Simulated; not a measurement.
# I2Si4, r2SCAN: a self-consistent calculation at fixed positions

Program: an electronic-structure code (development build), plane waves with its own PAW datasets. The cell is a known structure type with other elements put in, at an estimated volume. It was generated, and needn't be a real material.

## Input

Lengths are in Å, energies in eV and positions fractional. Keys for the starting density, mixing and convergence are left out.

```yaml
crystal:
  lattice:
    - [-2.420648, 3.973106, 3.979567]
    - [4.841297, 0.0, 0.0]
    - [2.420648, 3.973106, -3.979567]
  atoms:
    - { symbol: I, position: [0.29762, 0.04762, 0.20238] }
    - { symbol: I, position: [0.70238, 0.95238, 0.79762] }
    - { symbol: Si, position: [0.09523, 0.66088, 0.77347] }
    - { symbol: Si, position: [0.72653, 0.66088, 0.40477] }
    - { symbol: Si, position: [0.90477, 0.33912, 0.22653] }
    - { symbol: Si, position: [0.27347, 0.33912, 0.59523] }
kpoints:
  mp_grid: { grid: [3, 4, 3], shift: [0.5, 0.5, 0.5] }
magnetization:
  spin_polarized: false
scf:
  occupations: { method: fermi_dirac }
  lower_state_search: "off"
hamiltonian:
  pseudopotentials: { kind: paw }
  xc: r2scan
basis:
  ecutwfc: 500
```

## Result

- Free energy: -17607.8559 eV per cell, -2934.6426 eV per atom (its zero depends on the PAW datasets)
- Energy extrapolated to zero smearing: -17607.8087 eV per cell
- Valence electrons: 50
- k-points at the start of the run: 12
- Spin: not polarised

Electrons near each atom are the smooth valence density's integral over a sphere (radii in Å: I 1.40, Si 1.40). The spheres may overlap, only waves up to 11 Å⁻¹ are summed, and the values aren't ionic charges.

| Atom | Electrons |
|---|---|
| I 1 | 15.02 |
| I 2 | 15.02 |
| Si 3 | 2.80 |
| Si 4 | 2.80 |
| Si 5 | 2.80 |
| Si 6 | 2.80 |

Long-wave Fourier components of the smooth valence density, as its integral over the cell times exp(-iG·r), in electrons:

| h k l | d, Å | Re | Im |
|---|---|---|---|
| 0 0 1 | 5.623 | 4.75 | 0.00 |
| 1 0 0 | 5.623 | -4.75 | 0.00 |
| 0 1 0 | 4.136 | 20.0 | 0.00 |
| 1 -1 -1 | 4.136 | 20.0 | 0.00 |
| 1 0 -1 | 3.980 | 17.2 | 0.00 |
| 1 0 1 | 3.973 | -19.7 | 0.00 |
| 0 1 -1 | 2.867 | 12.1 | 0.00 |
| 1 1 0 | 2.867 | -12.1 | 0.00 |
| 1 -1 -2 | 2.867 | 12.1 | 0.00 |
| 2 -1 -1 | 2.867 | -12.1 | 0.00 |
| 0 1 2 | 2.865 | -19.7 | 0.00 |
| 1 1 1 | 2.865 | -19.7 | 0.00 |
| 1 -1 1 | 2.865 | -19.7 | 0.00 |
| 2 -1 0 | 2.865 | -19.7 | 0.00 |

This state isn't known to be the ground state.
